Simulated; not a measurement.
# Ca2Cl2Se6, PBE: a self-consistent calculation at fixed positions

Program: an electronic-structure code (development build), plane waves with its own PAW datasets. The cell is a known structure type with other elements put in, at an estimated volume. It was generated, and needn't be a real material.

## Input

Lengths are in Å, energies in eV and positions fractional. Keys for the starting density, mixing and convergence are left out.

```yaml
crystal:
  lattice:
    - [5.34887, 0.0, 0.0]
    - [0.0, 6.432507, 0.0]
    - [2.536416, 0.0, 7.639919]
  atoms:
    - { symbol: Ca, position: [0.6469, 0.25, 0.7086] }
    - { symbol: Ca, position: [0.3531, 0.75, 0.2914] }
    - { symbol: Cl, position: [0.9465, 0.25, 0.1745] }
    - { symbol: Cl, position: [0.0535, 0.75, 0.8255] }
    - { symbol: Se, position: [0.2844, 0.25, 0.1165] }
    - { symbol: Se, position: [0.7156, 0.75, 0.8835] }
    - { symbol: Se, position: [0.8399, 0.4639, 0.3057] }
    - { symbol: Se, position: [0.1601, 0.9639, 0.6943] }
    - { symbol: Se, position: [0.1601, 0.5361, 0.6943] }
    - { symbol: Se, position: [0.8399, 0.0361, 0.3057] }
kpoints:
  mp_grid: { grid: [4, 3, 3], shift: [0.5, 0.5, 0.0] }
magnetization:
  spin_polarized: false
scf:
  occupations: { method: fermi_dirac }
  lower_state_search: "off"
hamiltonian:
  pseudopotentials: { kind: paw }
  xc: pbe
basis:
  ecutwfc: 420
```

## Result

- Free energy: -38580.1459 eV per cell, -3858.0146 eV per atom (its zero depends on the PAW datasets)
- Energy extrapolated to zero smearing: -38580.0843 eV per cell
- Valence electrons: 130
- k-points at the start of the run: 12
- Spin: not polarised

Electrons near each atom are the smooth valence density's integral over a sphere (radii in Å: Ca 1.40, Cl 1.28, Se 1.40). The spheres may overlap, only waves up to 11 Å⁻¹ are summed, and the values aren't ionic charges.

| Atom | Electrons |
|---|---|
| Ca 1 | 8.30 |
| Ca 2 | 8.30 |
| Cl 3 | 9.07 |
| Cl 4 | 9.07 |
| Se 5 | 16.07 |
| Se 6 | 16.07 |
| Se 7 | 16.09 |
| Se 8 | 16.09 |
| Se 9 | 16.09 |
| Se 10 | 16.09 |

Long-wave Fourier components of the smooth valence density, as its integral over the cell times exp(-iG·r), in electrons:

| h k l | d, Å | Re | Im |
|---|---|---|---|
| 0 0 1 | 7.640 | 2.83 | 0.00 |
| 1 0 0 | 5.076 | 24.3 | 0.00 |
| 1 0 1 | 5.020 | 9.51 | 0.00 |
| 0 1 1 | 4.921 | -24.4 | 0.00 |
| 0 1 -1 | 4.921 | 24.4 | 0.00 |
| 1 1 0 | 3.985 | -1.51 | 0.00 |
| 1 -1 0 | 3.985 | 1.51 | 0.00 |
| 1 1 1 | 3.957 | -40.5 | 0.00 |
| 1 -1 1 | 3.957 | 40.5 | 0.00 |
| 0 0 2 | 3.820 | -51.9 | 0.00 |
| 1 0 -1 | 3.722 | -22.7 | 0.00 |
| 1 0 2 | 3.655 | -61.2 | 0.00 |
| 0 1 2 | 3.284 | -27.9 | 0.00 |
| 0 1 -2 | 3.284 | 27.9 | 0.00 |

This state isn't known to be the ground state.
